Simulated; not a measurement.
# Se4Ce4F4, PBE: a self-consistent calculation at fixed positions

Program: an electronic-structure code (development build), plane waves with its own PAW datasets. The cell is a known structure type with other elements put in, at an estimated volume. It was generated, and needn't be a real material.

## Input

Lengths are in Å, energies in eV and positions fractional. Keys for the starting density, mixing and convergence are left out.

```yaml
crystal:
  lattice:
    - [4.14564499, 0.0, 0.0]
    - [0.0, 8.29128998, 0.0]
    - [0.0, 0.0, 7.21315081]
  atoms:
    - { symbol: Se, position: [0.25, 0.125, 0.6493] }
    - { symbol: Se, position: [0.25, 0.625, 0.6493] }
    - { symbol: Se, position: [0.75, 0.375, 0.3507] }
    - { symbol: Se, position: [0.75, 0.875, 0.3507] }
    - { symbol: Ce, position: [0.25, 0.125, 0.22921] }
    - { symbol: Ce, position: [0.25, 0.625, 0.22921] }
    - { symbol: Ce, position: [0.75, 0.375, 0.77079] }
    - { symbol: Ce, position: [0.75, 0.875, 0.77079] }
    - { symbol: F, position: [0.75, 0.125, 0.0] }
    - { symbol: F, position: [0.75, 0.625, 0.0] }
    - { symbol: F, position: [0.25, 0.375, 0.0] }
    - { symbol: F, position: [0.25, 0.875, 0.0] }
kpoints:
  mp_grid: { grid: [4, 2, 3], shift: [0.0, 0.5, 0.0] }
magnetization:
  spin_polarized: true
scf:
  occupations: { method: fermi_dirac }
hamiltonian:
  pseudopotentials: { kind: paw }
  xc: pbe
basis:
  ecutwfc: 420
```

## Result

- Free energy: -51434.8726 eV per cell, -4286.2394 eV per atom (its zero depends on the PAW datasets)
- Energy extrapolated to zero smearing: -51434.4792 eV per cell
- Valence electrons: 140
- k-points at the start of the run: 6
- Spin: collinear
- Total spin moment of the cell: about 4.0 μB

Electrons near each atom are the smooth valence density's integral over a sphere (radii in Å: Se 1.40, Ce 1.40, F 0.96). The spheres may overlap, only waves up to 11 Å⁻¹ are summed, and the values aren't ionic charges. The spin moments are the program's own, from other spheres that don't overlap.

| Atom | Electrons | Spin moment, μB |
|---|---|---|
| Se 1 | 15.13 | -0.03 |
| Se 2 | 15.13 | -0.03 |
| Se 3 | 15.13 | -0.03 |
| Se 4 | 15.13 | -0.03 |
| Ce 5 | 9.23 | 0.94 |
| Ce 6 | 9.23 | 0.94 |
| Ce 7 | 9.23 | 0.94 |
| Ce 8 | 9.23 | 0.94 |
| F 9 | 6.69 | 0.00 |
| F 10 | 6.69 | 0.00 |
| F 11 | 6.69 | 0.00 |
| F 12 | 6.69 | 0.00 |

Long-wave Fourier components of the smooth valence density, as its integral over the cell times exp(-iG·r), in electrons:

| h k l | d, Å | Re | Im |
|---|---|---|---|
| 0 0 1 | 7.213 | -3.30 | 0.00 |
| 0 0 2 | 3.607 | -14.0 | 0.00 |
| 0 2 1 | 3.594 | 15.8 | 0.00 |
| 0 2 -1 | 3.594 | -15.8 | 0.00 |
| 1 0 1 | 3.594 | 15.8 | 0.00 |
| 1 0 -1 | 3.594 | -15.8 | 0.00 |
| 1 2 0 | 2.931 | -39.1 | 0.00 |
| 1 -2 0 | 2.931 | 39.1 | 0.00 |
| 0 2 2 | 2.721 | -42.8 | 0.00 |
| 0 2 -2 | 2.721 | 42.8 | 0.00 |
| 1 0 2 | 2.721 | -42.8 | 0.00 |
| 1 0 -2 | 2.721 | 42.8 | 0.00 |
| 1 2 1 | 2.716 | 42.9 | 0.00 |
| 1 2 -1 | 2.716 | 42.9 | 0.00 |

This state isn't known to be the ground state. An open f shell has many self-consistent states, and a run often ends in a higher one.
